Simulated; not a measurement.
# Au2RbI6, PBE: a self-consistent calculation at fixed positions

Program: an electronic-structure code (development build), plane waves with its own PAW datasets. The cell is a crystal's, with a point defect. It was generated, and needn't be a real material.

## Input

Lengths are in Å, energies in eV and positions fractional. Keys for the starting density, mixing and convergence are left out.

```yaml
crystal:
  lattice:
    - [3.158683, 3.822703, 5.962171]
    - [3.299039, -4.121087, 6.082498]
    - [8.594082, -0.154388, -0.136343]
  atoms:
    - { symbol: Au, position: [0.004829, 0.988968, 0.992767] }
    - { symbol: Au, position: [0.512192, 0.509973, 0.496804] }
    - { symbol: Rb, position: [0.284779, 0.2719, 0.229445] }
    - { symbol: I, position: [0.265282, 0.810641, 0.187456] }
    - { symbol: I, position: [0.200039, 0.735155, 0.813781] }
    - { symbol: I, position: [0.736145, 0.209127, 0.825996] }
    - { symbol: I, position: [0.79776, 0.278777, 0.183786] }
    - { symbol: I, position: [0.717607, 0.696778, 0.349668] }
    - { symbol: I, position: [0.2851, 0.280295, 0.65123] }
kpoints:
  mp_grid: { grid: [3, 3, 3], shift: [0.5, 0.0, 0.0] }
magnetization:
  spin_polarized: true
scf:
  occupations: { method: fermi_dirac }
hamiltonian:
  pseudopotentials: { kind: paw }
  xc: pbe
total_charge: -1
basis:
  ecutwfc: 420
```

## Result

- Free energy: -74642.0084 eV per cell, -8293.5565 eV per atom (its zero depends on the PAW datasets)
- Energy extrapolated to zero smearing: -74642.0021 eV per cell
- Valence electrons: 150
- k-points at the start of the run: 14
- Spin: collinear, with every site's spin moment under 0.01 μB

Electrons near each atom are the smooth valence density's integral over a sphere (radii in Å: Au 1.40, Rb 1.40, I 1.40). The spheres may overlap, only waves up to 11 Å⁻¹ are summed, and the values aren't ionic charges.

| Atom | Electrons |
|---|---|
| Au 1 | 18.01 |
| Au 2 | 17.92 |
| Rb 3 | 7.44 |
| I 4 | 15.14 |
| I 5 | 15.13 |
| I 6 | 15.20 |
| I 7 | 15.07 |
| I 8 | 15.25 |
| I 9 | 15.11 |

Long-wave Fourier components of the smooth valence density, as its integral over the cell times exp(-iG·r), in electrons:

| h k l | d, Å | Re | Im |
|---|---|---|---|
| 0 0 1 | 7.638 | 8.18 | -7.44 |
| 0 1 0 | 6.739 | -3.57 | -5.96 |
| 1 0 0 | 6.552 | -1.60 | -6.10 |
| 1 1 1 | 6.385 | 5.73 | 10.5 |
| 1 1 0 | 6.071 | 53.8 | -3.62 |
| 0 1 1 | 5.901 | 53.9 | 1.16 |
| 1 0 1 | 5.667 | 53.8 | 1.34 |
| 0 1 -1 | 4.490 | 22.4 | -4.46 |
| 1 0 -1 | 4.484 | 20.8 | -3.64 |
| 1 1 2 | 4.218 | 6.56 | 4.99 |
| 1 2 1 | 4.017 | 7.58 | -7.96 |
| 1 -1 0 | 3.969 | 9.86 | -6.65 |
| 1 1 -1 | 3.952 | 56.4 | -2.47 |
| 2 1 1 | 3.865 | 6.77 | -3.39 |

This state isn't known to be the ground state.
